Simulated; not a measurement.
# Cs4Ge2S8, a composed functional: a self-consistent calculation at fixed positions

Program: an electronic-structure code (development build), plane waves with its own PAW datasets. The cell is a known structure type with other elements put in, at an estimated volume, with no exact symmetry. It was generated, and needn't be a real material.

## Input

Lengths are in Å, energies in eV and positions fractional. Keys for the starting density, mixing and convergence are left out.

```yaml
crystal:
  lattice:
    - [-0.01962521, 7.21137615, 0.09302458]
    - [7.62640809, -3.62530364, 0.04484631]
    - [-2.27989904, 3.50656558, -7.94663679]
  atoms:
    - { symbol: Cs, position: [0.162926, 0.042041, 0.710418] }
    - { symbol: Cs, position: [0.843233, 0.959705, 0.277635] }
    - { symbol: Cs, position: [0.415382, 0.67608, 0.841317] }
    - { symbol: Cs, position: [0.596152, 0.334099, 0.159227] }
    - { symbol: Ge, position: [0.169642, 0.621083, 0.313001] }
    - { symbol: Ge, position: [0.831966, 0.361656, 0.693145] }
    - { symbol: S, position: [0.312544, 0.89689, 0.267337] }
    - { symbol: S, position: [0.701108, 0.092583, 0.722656] }
    - { symbol: S, position: [0.127935, 0.352516, 0.11916] }
    - { symbol: S, position: [0.874594, 0.642763, 0.889709] }
    - { symbol: S, position: [0.29607, 0.63451, 0.467487] }
    - { symbol: S, position: [0.157675, 0.371327, 0.53437] }
    - { symbol: S, position: [0.670264, 0.367074, 0.536981] }
    - { symbol: S, position: [0.815986, 0.623201, 0.463761] }
kpoints:
  mp_grid: { grid: [3, 3, 3], shift: [0.5, 0.5, 0.0] }
magnetization:
  spin_polarized: false
scf:
  occupations: { method: fermi_dirac, width: 0.0283 }
  lower_state_search: "off"
hamiltonian:
  pseudopotentials: { kind: paw }
  xc: { exchange: { rpbe: 0.41, b88: 0.59 }, correlation: pbe }
basis:
  ecutwfc: 420
```

## Result

- Free energy: -38613.2545 eV per cell, -2758.0896 eV per atom (its zero depends on the PAW datasets)
- Energy extrapolated to zero smearing: -38613.2545 eV per cell
- Valence electrons: 112
- k-points at the start of the run: 14
- Spin: not polarised

Electrons near each atom are the smooth valence density's integral over a sphere (radii in Å: Cs 1.40, Ge 1.40, S 1.32). The spheres may overlap, only waves up to 11 Å⁻¹ are summed, and the values aren't ionic charges.

| Atom | Electrons |
|---|---|
| Cs 1 | 6.71 |
| Cs 2 | 6.70 |
| Cs 3 | 6.71 |
| Cs 4 | 6.72 |
| Ge 5 | 13.80 |
| Ge 6 | 13.50 |
| S 7 | 5.28 |
| S 8 | 5.37 |
| S 9 | 5.33 |
| S 10 | 5.27 |
| S 11 | 5.75 |
| S 12 | 5.35 |
| S 13 | 5.43 |
| S 14 | 5.31 |

Long-wave Fourier components of the smooth valence density, as its integral over the cell times exp(-iG·r), in electrons:

| h k l | d, Å | Re | Im |
|---|---|---|---|
| 0 0 1 | 7.963 | -18.7 | -0.16 |
| 0 1 0 | 7.301 | -22.8 | -0.69 |
| 0 1 -1 | 6.359 | -6.50 | -0.55 |
| 1 0 0 | 6.299 | 12.7 | 0.33 |
| 1 -1 1 | 6.245 | 14.0 | -0.80 |
| 1 -1 0 | 5.809 | -23.4 | 1.55 |
| 1 0 1 | 5.679 | -24.2 | 0.73 |
| 0 1 1 | 4.750 | 20.1 | 1.55 |
| 1 0 -1 | 4.431 | 11.2 | 0.78 |
| 1 -1 2 | 4.336 | 8.89 | -2.64 |
| 1 -2 1 | 4.160 | 8.22 | -0.24 |
| 1 1 0 | 4.142 | 12.1 | -0.41 |
| 0 1 -2 | 4.008 | 19.8 | 2.81 |
| 0 0 2 | 3.982 | -21.2 | -0.62 |

This state isn't known to be the ground state.
